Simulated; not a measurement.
# Rb2Al2F8, r2SCAN: a self-consistent calculation at fixed positions

Program: an electronic-structure code (development build), plane waves with its own PAW datasets. The cell matches entry 1000496 of the Crystallography Open Database, at 1.045 times its volume per atom.

## Input

Lengths are in Å, energies in eV and positions fractional. Keys for the starting density, mixing and convergence are left out.

```yaml
crystal:
  lattice:
    - [5.20100607, 0.0, 0.0]
    - [0.0, 5.20100607, 0.0]
    - [0.0, 0.0, 6.37617974]
  atoms:
    - { symbol: Rb, position: [0.0, 0.5, 0.5] }
    - { symbol: Rb, position: [0.5, 0.0, 0.5] }
    - { symbol: Al, position: [0.0, 0.0, 0.0] }
    - { symbol: Al, position: [0.5, 0.5, 0.0] }
    - { symbol: F, position: [0.237, 0.737, 0.0] }
    - { symbol: F, position: [0.263, 0.237, 0.0] }
    - { symbol: F, position: [0.763, 0.263, 0.0] }
    - { symbol: F, position: [0.737, 0.763, 0.0] }
    - { symbol: F, position: [0.0, 0.0, 0.273] }
    - { symbol: F, position: [0.5, 0.5, 0.727] }
    - { symbol: F, position: [0.0, 0.0, 0.727] }
    - { symbol: F, position: [0.5, 0.5, 0.273] }
kpoints:
  mp_grid: { grid: [4, 4, 3], shift: [0.5, 0.5, 0.0] }
magnetization:
  spin_polarized: false
scf:
  occupations: { method: methfessel_paxton, width: 0.0854 }
  lower_state_search: "off"
hamiltonian:
  pseudopotentials: { kind: paw }
  xc: r2scan
basis:
  ecutwfc: 500
```

## Result

- Free energy: -14135.3997 eV per cell, -1177.9500 eV per atom (its zero depends on the PAW datasets)
- Energy extrapolated to zero smearing: -14135.3997 eV per cell
- Valence electrons: 80
- k-points at the start of the run: 6
- Spin: not polarised

Electrons near each atom are the smooth valence density's integral over a sphere (radii in Å: Rb 1.40, Al 1.40, F 0.96). The spheres may overlap, only waves up to 11 Å⁻¹ are summed, and the values aren't ionic charges.

| Atom | Electrons |
|---|---|
| Rb 1 | 7.45 |
| Rb 2 | 7.45 |
| Al 3 | 4.70 |
| Al 4 | 4.70 |
| F 5 | 6.84 |
| F 6 | 6.84 |
| F 7 | 6.84 |
| F 8 | 6.84 |
| F 9 | 6.81 |
| F 10 | 6.81 |
| F 11 | 6.81 |
| F 12 | 6.81 |

Long-wave Fourier components of the smooth valence density, as its integral over the cell times exp(-iG·r), in electrons:

| h k l | d, Å | Re | Im |
|---|---|---|---|
| 0 0 1 | 6.376 | 12.2 | 0.00 |
| 1 1 0 | 3.678 | 15.2 | 0.00 |
| 1 -1 0 | 3.678 | 15.2 | 0.00 |
| 0 0 2 | 3.188 | 10.7 | 0.00 |
| 1 1 1 | 3.186 | 6.44 | 0.00 |
| 1 1 -1 | 3.186 | 6.44 | 0.00 |
| 1 -1 1 | 3.186 | 6.44 | 0.00 |
| 1 -1 -1 | 3.186 | 6.44 | 0.00 |
| 0 2 0 | 2.600 | 7.44 | 0.00 |
| 2 0 0 | 2.600 | 7.44 | 0.00 |
| 1 1 2 | 2.409 | -24.4 | 0.00 |
| 1 1 -2 | 2.409 | -24.4 | 0.00 |
| 1 -1 2 | 2.409 | -24.4 | 0.00 |
| 1 -1 -2 | 2.409 | -24.4 | 0.00 |

This state isn't known to be the ground state.
